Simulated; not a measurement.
# Pd4As8, r2SCAN: a self-consistent calculation at fixed positions

Program: an electronic-structure code (development build), plane waves with its own PAW datasets. The cell is a known structure type with other elements put in, at an estimated volume. It was generated, and needn't be a real material.

## Input

Lengths are in Å, energies in eV and positions fractional. Keys for the starting density, mixing and convergence are left out.

```yaml
crystal:
  lattice:
    - [5.9072317, 0.0, 0.0]
    - [0.0, 5.9072317, 0.0]
    - [0.0, 0.0, 5.9072317]
  atoms:
    - { symbol: Pd, position: [0.0, 0.0, 0.0] }
    - { symbol: Pd, position: [0.5, 0.0, 0.5] }
    - { symbol: Pd, position: [0.5, 0.5, 0.0] }
    - { symbol: Pd, position: [0.0, 0.5, 0.5] }
    - { symbol: As, position: [0.394, 0.394, 0.394] }
    - { symbol: As, position: [0.106, 0.606, 0.894] }
    - { symbol: As, position: [0.894, 0.106, 0.606] }
    - { symbol: As, position: [0.606, 0.894, 0.106] }
    - { symbol: As, position: [0.606, 0.606, 0.606] }
    - { symbol: As, position: [0.894, 0.394, 0.106] }
    - { symbol: As, position: [0.106, 0.894, 0.394] }
    - { symbol: As, position: [0.394, 0.106, 0.894] }
kpoints:
  mp_grid: { grid: [3, 3, 3], shift: [0.5, 0.5, 0.5] }
magnetization:
  spin_polarized: false
scf:
  occupations: { method: cold, width: 0.2044 }
  lower_state_search: "off"
hamiltonian:
  pseudopotentials: { kind: paw }
  xc: r2scan
basis:
  ecutwfc: 500
```

## Result

- Free energy: -66862.0557 eV per cell, -5571.8380 eV per atom (its zero depends on the PAW datasets)
- Energy extrapolated to zero smearing: -66862.0794 eV per cell
- Valence electrons: 192
- k-points at the start of the run: 4
- Spin: not polarised

Electrons near each atom are the smooth valence density's integral over a sphere (radii in Å: Pd 1.40, As 1.40). The spheres may overlap, only waves up to 11 Å⁻¹ are summed, and the values aren't ionic charges.

| Atom | Electrons |
|---|---|
| Pd 1 | 17.62 |
| Pd 2 | 17.62 |
| Pd 3 | 17.62 |
| Pd 4 | 17.62 |
| As 5 | 14.42 |
| As 6 | 14.42 |
| As 7 | 14.42 |
| As 8 | 14.42 |
| As 9 | 14.42 |
| As 10 | 14.42 |
| As 11 | 14.42 |
| As 12 | 14.42 |

Long-wave Fourier components of the smooth valence density, as its integral over the cell times exp(-iG·r), in electrons:

| h k l | d, Å | Re | Im |
|---|---|---|---|
| 1 1 1 | 3.410 | 8.80 | 0.00 |
| 1 1 -1 | 3.410 | 8.80 | 0.00 |
| 1 -1 1 | 3.410 | 8.80 | 0.00 |
| 1 -1 -1 | 3.410 | 8.80 | 0.00 |
| 0 0 2 | 2.954 | 64.7 | 0.00 |
| 0 2 0 | 2.954 | 64.7 | 0.00 |
| 2 0 0 | 2.954 | 64.7 | 0.00 |
| 0 2 1 | 2.642 | 44.1 | 0.00 |
| 0 2 -1 | 2.642 | -44.1 | 0.00 |
| 1 0 2 | 2.642 | 44.1 | 0.00 |
| 1 0 -2 | 2.642 | -44.1 | 0.00 |
| 2 1 0 | 2.642 | 44.1 | 0.00 |
| 2 -1 0 | 2.642 | -44.1 | 0.00 |
| 1 1 2 | 2.412 | -32.2 | 0.00 |

This state isn't known to be the ground state.
